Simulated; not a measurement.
# SMg, PBE: a self-consistent calculation at fixed positions

Program: an electronic-structure code (development build), plane waves with its own PAW datasets. The cell is a known structure type with other elements put in, at an estimated volume. It was generated, and needn't be a real material.

## Input

Lengths are in Å, energies in eV and positions fractional. Keys for the starting density, mixing and convergence are left out.

```yaml
crystal:
  lattice:
    - [0.0, 2.585161, 2.585161]
    - [2.585161, 0.0, 2.585161]
    - [2.585161, 2.585161, 0.0]
  atoms:
    - { symbol: S, position: [0.5, 0.5, 0.5] }
    - { symbol: Mg, position: [0.0, 0.0, 0.0] }
kpoints:
  mp_grid: { grid: [6, 6, 6], shift: [0.0, 0.0, 0.0] }
magnetization:
  spin_polarized: false
scf:
  occupations: { method: fermi_dirac, width: 0.0183 }
  lower_state_search: "off"
hamiltonian:
  pseudopotentials: { kind: paw }
  xc: pbe
basis:
  ecutwfc: 420
```

## Result

- Free energy: -2828.7361 eV per cell, -1414.3681 eV per atom (its zero depends on the PAW datasets)
- Energy extrapolated to zero smearing: -2828.7361 eV per cell
- Valence electrons: 16
- k-points at the start of the run: 16
- Spin: not polarised

Electrons near each atom are the smooth valence density's integral over a sphere (radii in Å: S 1.32, Mg 1.40). The spheres may overlap, only waves up to 11 Å⁻¹ are summed, and the values aren't ionic charges.

| Atom | Electrons |
|---|---|
| S 1 | 5.50 |
| Mg 2 | 9.00 |

Long-wave Fourier components of the smooth valence density, as its integral over the cell times exp(-iG·r), in electrons:

| h k l | d, Å | Re | Im |
|---|---|---|---|
| 0 0 1 | 2.985 | 4.36 | 0.00 |
| 0 1 0 | 2.985 | 4.36 | 0.00 |
| 1 0 0 | 2.985 | 4.36 | 0.00 |
| 1 1 1 | 2.985 | 4.36 | 0.00 |
| 0 1 1 | 2.585 | 8.57 | 0.00 |
| 1 0 1 | 2.585 | 8.57 | 0.00 |
| 1 1 0 | 2.585 | 8.57 | 0.00 |
| 0 1 -1 | 1.828 | 5.87 | 0.00 |
| 1 0 -1 | 1.828 | 5.87 | 0.00 |
| 1 1 2 | 1.828 | 5.87 | 0.00 |
| 1 -1 0 | 1.828 | 5.87 | 0.00 |
| 1 2 1 | 1.828 | 5.87 | 0.00 |
| 2 1 1 | 1.828 | 5.87 | 0.00 |
| 0 1 2 | 1.559 | 4.75 | 0.00 |

This state isn't known to be the ground state.
